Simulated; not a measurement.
# Rh2La2In4, PBE: a self-consistent calculation at fixed positions

Program: an electronic-structure code (development build), plane waves with its own PAW datasets. The cell is strained, with displaced atoms. It was generated, and needn't be a real material.

## Input

Lengths are in Å, energies in eV and positions fractional. Keys for the starting density, mixing and convergence are left out.

```yaml
crystal:
  lattice:
    - [4.348143, 0.034397, 0.038569]
    - [2.134713, -5.122113, -0.010562]
    - [-0.06842, -0.046272, -7.932576]
  atoms:
    - { symbol: Rh, position: [0.761662, 0.455067, 0.728415] }
    - { symbol: Rh, position: [0.191788, 0.597206, 0.271631] }
    - { symbol: La, position: [0.081862, 0.883848, 0.739112] }
    - { symbol: La, position: [0.947949, 0.133092, 0.242357] }
    - { symbol: In, position: [0.37703, 0.286847, 0.947957] }
    - { symbol: In, position: [0.684134, 0.724003, 0.447524] }
    - { symbol: In, position: [0.658104, 0.677743, 0.07284] }
    - { symbol: In, position: [0.336254, 0.268012, 0.571139] }
kpoints:
  mp_grid: { grid: [5, 4, 3], shift: [0.0, 0.0, 0.0] }
magnetization:
  spin_polarized: false
scf:
  occupations: { method: fermi_dirac, width: 0.011 }
  lower_state_search: "off"
hamiltonian:
  pseudopotentials: { kind: paw }
  xc: pbe
basis:
  ecutwfc: 420
```

## Result

- Free energy: -47701.2212 eV per cell, -5962.6526 eV per atom (its zero depends on the PAW datasets)
- Energy extrapolated to zero smearing: -47701.2199 eV per cell
- Valence electrons: 108
- k-points at the start of the run: 31
- Spin: not polarised

Electrons near each atom are the smooth valence density's integral over a sphere (radii in Å: Rh 1.40, La 1.40, In 1.40). The spheres may overlap, only waves up to 11 Å⁻¹ are summed, and the values aren't ionic charges.

| Atom | Electrons |
|---|---|
| Rh 1 | 16.38 |
| Rh 2 | 16.43 |
| La 3 | 8.30 |
| La 4 | 8.32 |
| In 5 | 11.57 |
| In 6 | 11.76 |
| In 7 | 11.62 |
| In 8 | 11.67 |

Long-wave Fourier components of the smooth valence density, as its integral over the cell times exp(-iG·r), in electrons:

| h k l | d, Å | Re | Im |
|---|---|---|---|
| 0 0 1 | 7.931 | -4.56 | -0.14 |
| 0 1 0 | 5.139 | -25.1 | 2.85 |
| 0 1 1 | 4.335 | 16.3 | -2.80 |
| 0 1 -1 | 4.290 | -16.9 | -2.38 |
| 1 0 0 | 4.026 | -3.88 | 1.67 |
| 1 1 0 | 3.982 | -7.96 | -1.17 |
| 0 0 2 | 3.966 | -10.6 | -4.69 |
| 1 0 -1 | 3.620 | 4.65 | 4.78 |
| 1 1 -1 | 3.575 | -6.58 | -0.12 |
| 1 0 1 | 3.561 | -11.9 | -4.47 |
| 1 1 1 | 3.542 | 14.4 | -0.10 |
| 0 1 2 | 3.157 | 4.93 | -2.14 |
| 0 1 -2 | 3.122 | 11.1 | -4.64 |
| 1 0 -2 | 2.855 | -26.3 | -0.13 |

This state isn't known to be the ground state.
